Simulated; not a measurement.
# S8P2Ag6, PBE: a self-consistent calculation at fixed positions

Program: an electronic-structure code (development build), plane waves with its own PAW datasets. The cell is a known structure type with other elements put in, then strained and with its atoms displaced. It was generated, and needn't be a real material.

## Input

Lengths are in Å, energies in eV and positions fractional. Keys for the starting density, mixing and convergence are left out.

```yaml
crystal:
  lattice:
    - [7.380807, 0.150319, 0.073991]
    - [0.130202, 6.45137, 0.032441]
    - [0.061385, 0.031072, 6.198732]
  atoms:
    - { symbol: S, position: [0.508293, 0.355938, 0.146873] }
    - { symbol: S, position: [0.98097, 0.631115, 0.621236] }
    - { symbol: S, position: [0.259455, 0.148659, 0.637613] }
    - { symbol: S, position: [0.227864, 0.8767, 0.120908] }
    - { symbol: S, position: [0.751599, 0.125604, 0.636693] }
    - { symbol: S, position: [0.768341, 0.868169, 0.152258] }
    - { symbol: P, position: [0.501121, 0.674736, 0.992224] }
    - { symbol: P, position: [0.997628, 0.304495, 0.485854] }
    - { symbol: Ag, position: [0.511414, 0.365082, 0.494118] }
    - { symbol: Ag, position: [0.998003, 0.65009, 0.012854] }
    - { symbol: S, position: [0.49108, 0.67223, 0.661384] }
    - { symbol: S, position: [0.000582, 0.329571, 0.140973] }
    - { symbol: Ag, position: [0.239919, 0.181286, 0.009288] }
    - { symbol: Ag, position: [0.247199, 0.827517, 0.470716] }
    - { symbol: Ag, position: [0.754537, 0.166772, 0.966227] }
    - { symbol: Ag, position: [0.766775, 0.826696, 0.473348] }
kpoints:
  mp_grid: { grid: [3, 3, 3], shift: [0.0, 0.0, 0.5] }
magnetization:
  spin_polarized: false
scf:
  occupations: { method: fermi_dirac }
  lower_state_search: "off"
hamiltonian:
  pseudopotentials: { kind: paw }
  xc: pbe
basis:
  ecutwfc: 420
```

## Result

- Free energy: -54264.0458 eV per cell, -3391.5029 eV per atom (its zero depends on the PAW datasets)
- Energy extrapolated to zero smearing: -54263.9721 eV per cell
- Valence electrons: 172
- k-points at the start of the run: 14
- Spin: not polarised

Electrons near each atom are the smooth valence density's integral over a sphere (radii in Å: S 1.32, P 1.39, Ag 1.40). The spheres may overlap, only waves up to 11 Å⁻¹ are summed, and the values aren't ionic charges.

| Atom | Electrons |
|---|---|
| S 1 | 5.64 |
| S 2 | 5.56 |
| S 3 | 5.49 |
| S 4 | 5.81 |
| S 5 | 5.86 |
| S 6 | 5.94 |
| P 7 | 4.59 |
| P 8 | 4.61 |
| Ag 9 | 18.51 |
| Ag 10 | 18.47 |
| S 11 | 5.72 |
| S 12 | 5.90 |
| Ag 13 | 18.79 |
| Ag 14 | 18.46 |
| Ag 15 | 18.70 |
| Ag 16 | 18.93 |

Long-wave Fourier components of the smooth valence density, as the integral over the cell of the density times exp(-iG·r), in electrons:

| h k l | d, Å | Re | Im |
|---|---|---|---|
| 1 0 0 | 7.375 | 4.84 | 2.08 |
| 0 1 0 | 6.447 | 9.41 | 0.18 |
| 0 0 1 | 6.198 | 0.03 | -5.64 |
| 1 1 0 | 4.954 | 3.05 | 19.6 |
| 1 0 1 | 4.791 | 21.2 | -4.92 |
| 1 -1 0 | 4.760 | 3.86 | -19.1 |
| 1 0 -1 | 4.700 | 28.8 | 1.02 |
| 0 1 1 | 4.489 | 6.90 | -25.5 |
| 0 1 -1 | 4.447 | -4.52 | -24.6 |
| 1 1 1 | 3.909 | -15.4 | 1.51 |
| 1 1 -1 | 3.832 | -16.5 | -3.25 |
| 1 -1 1 | 3.785 | -18.3 | -0.94 |
| 1 -1 -1 | 3.764 | -8.88 | 7.03 |
| 2 0 0 | 3.688 | -23.6 | 0.98 |

This state isn't known to be the ground state.
